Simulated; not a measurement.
# CsTa3O10Ca2, r2SCAN: a self-consistent calculation at fixed positions

Program: an electronic-structure code (development build), plane waves with its own PAW datasets. The cell matches entry 1522043 of the Crystallography Open Database, at 1.000 times its volume per atom.

## Input

Lengths are in Å, energies in eV and positions fractional. Keys for the starting density, mixing and convergence are left out.

```yaml
crystal:
  lattice:
    - [3.8659, 0.0, 0.0]
    - [0.0, 3.8659, 0.0]
    - [0.0, 0.0, 15.2538]
  atoms:
    - { symbol: Cs, position: [0.5, 0.5, 0.5] }
    - { symbol: Ta, position: [0.0, 0.0, 0.0] }
    - { symbol: Ta, position: [0.0, 0.0, 0.2788] }
    - { symbol: Ta, position: [0.0, 0.0, 0.7212] }
    - { symbol: O, position: [0.0, 0.5, 0.255] }
    - { symbol: O, position: [0.5, 0.0, 0.255] }
    - { symbol: O, position: [0.0, 0.5, 0.745] }
    - { symbol: O, position: [0.5, 0.0, 0.745] }
    - { symbol: O, position: [0.0, 0.0, 0.125] }
    - { symbol: O, position: [0.0, 0.0, 0.875] }
    - { symbol: O, position: [0.0, 0.0, 0.391] }
    - { symbol: O, position: [0.0, 0.0, 0.609] }
    - { symbol: Ca, position: [0.5, 0.5, 0.146] }
    - { symbol: Ca, position: [0.5, 0.5, 0.854] }
    - { symbol: O, position: [0.0, 0.5, 0.0] }
    - { symbol: O, position: [0.5, 0.0, 0.0] }
kpoints:
  mp_grid: { grid: [5, 5, 2], shift: [0.0, 0.0, 0.0] }
magnetization:
  spin_polarized: false
scf:
  occupations: { method: methfessel_paxton, width: 0.0169 }
  lower_state_search: "off"
hamiltonian:
  pseudopotentials: { kind: paw }
  xc: r2scan
basis:
  ecutwfc: 500
```

## Result

- Free energy: -44871.9592 eV per cell, -2804.4974 eV per atom (its zero depends on the PAW datasets)
- Energy extrapolated to zero smearing: -44871.9592 eV per cell
- Valence electrons: 128
- k-points at the start of the run: 12
- Spin: not polarised

Electrons near each atom are the smooth valence density's integral over a sphere (radii in Å: Cs 1.40, Ta 1.40, O 0.95, Ca 1.40). The spheres may overlap, only waves up to 11 Å⁻¹ are summed, and the values aren't ionic charges.

| Atom | Electrons |
|---|---|
| Cs 1 | 6.69 |
| Ta 2 | 12.45 |
| Ta 3 | 12.43 |
| Ta 4 | 12.43 |
| O 5 | 5.87 |
| O 6 | 5.87 |
| O 7 | 5.87 |
| O 8 | 5.87 |
| O 9 | 5.81 |
| O 10 | 5.81 |
| O 11 | 5.85 |
| O 12 | 5.85 |
| Ca 13 | 8.35 |
| Ca 14 | 8.35 |
| O 15 | 5.89 |
| O 16 | 5.89 |

Long-wave Fourier components of the smooth valence density, as its integral over the cell times exp(-iG·r), in electrons:

| h k l | d, Å | Re | Im |
|---|---|---|---|
| 0 0 1 | 15.254 | 21.6 | 0.00 |
| 0 0 2 | 7.627 | -16.3 | 0.00 |
| 0 0 3 | 5.085 | 10.0 | 0.00 |
| 0 1 0 | 3.866 | 27.3 | 0.00 |
| 1 0 0 | 3.866 | 27.3 | 0.00 |
| 0 0 4 | 3.813 | 23.9 | 0.00 |
| 0 1 1 | 3.747 | 0.75 | 0.00 |
| 0 1 -1 | 3.747 | 0.75 | 0.00 |
| 1 0 1 | 3.747 | 0.75 | 0.00 |
| 1 0 -1 | 3.747 | 0.75 | 0.00 |
| 0 1 2 | 3.448 | -4.99 | 0.00 |
| 0 1 -2 | 3.448 | -4.99 | 0.00 |
| 1 0 2 | 3.448 | -4.99 | 0.00 |
| 1 0 -2 | 3.448 | -4.99 | 0.00 |

This state isn't known to be the ground state.
